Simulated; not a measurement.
# HgTi, a composed functional +U: a self-consistent calculation at fixed positions

Program: an electronic-structure code (development build), plane waves with its own PAW datasets. The cell is a known structure type with other elements put in, at an estimated volume. It was generated, and needn't be a real material.

## Input

Lengths are in Å, energies in eV and positions fractional. Keys for the starting density, mixing and convergence are left out.

```yaml
crystal:
  lattice:
    - [3.530918, 0.0, 0.0]
    - [0.0, 3.530918, 0.0]
    - [0.0, 0.0, 3.530918]
  atoms:
    - { symbol: Hg, position: [0.0, 0.0, 0.0] }
    - { symbol: Ti, position: [0.5, 0.5, 0.5] }
kpoints:
  mp_grid: { grid: [5, 5, 5], shift: [0.0, 0.0, 0.0] }
magnetization:
  spin_polarized: false
scf:
  occupations: { method: fermi_dirac }
  lower_state_search: "off"
hamiltonian:
  pseudopotentials: { kind: paw }
  xc:
    exchange: { pbe: { weight: 1.0, kappa: 1.087, mu: 0.2463 } }
    correlation: { pbe: { weight: 1.0, beta: 0.041 } }
  hubbard:
    projectors: all-electron-ortho-atomic
    sites: [{ species: Ti, l: d, u_eff: 1.44 }]
basis:
  ecutwfc: 420
```

## Result

- Free energy: -16399.8872 eV per cell, -8199.9436 eV per atom (its zero depends on the PAW datasets)
- Energy extrapolated to zero smearing: -16399.8535 eV per cell
- Valence electrons: 32
- k-points at the start of the run: 10
- Spin: not polarised

Electrons near each atom are the smooth valence density's integral over a sphere (radii in Å: Hg 1.40, Ti 1.40). The spheres may overlap, only waves up to 11 Å⁻¹ are summed, and the values aren't ionic charges.

| Atom | Electrons |
|---|---|
| Hg 1 | 18.65 |
| Ti 2 | 10.50 |

Eigenvalues of the Hubbard occupation matrices (for one spin):

- Ti 2 3d: 0.20 0.20 0.20 0.46 0.46

Long-wave Fourier components of the smooth valence density, as the integral over the cell of the density times exp(-iG·r), in electrons:

| h k l | d, Å | Re | Im |
|---|---|---|---|
| 0 0 1 | 3.531 | 5.98 | 0.00 |
| 0 1 0 | 3.531 | 5.98 | 0.00 |
| 1 0 0 | 3.531 | 5.98 | 0.00 |
| 0 1 1 | 2.497 | 16.6 | 0.00 |
| 0 1 -1 | 2.497 | 16.6 | 0.00 |
| 1 0 1 | 2.497 | 16.6 | 0.00 |
| 1 0 -1 | 2.497 | 16.6 | 0.00 |
| 1 1 0 | 2.497 | 16.6 | 0.00 |
| 1 -1 0 | 2.497 | 16.6 | 0.00 |
| 1 1 1 | 2.039 | 3.00 | 0.00 |
| 1 1 -1 | 2.039 | 3.00 | 0.00 |
| 1 -1 1 | 2.039 | 3.00 | 0.00 |
| 1 -1 -1 | 2.039 | 3.00 | 0.00 |
| 0 0 2 | 1.766 | 10.4 | 0.00 |

This state isn't known to be the ground state.
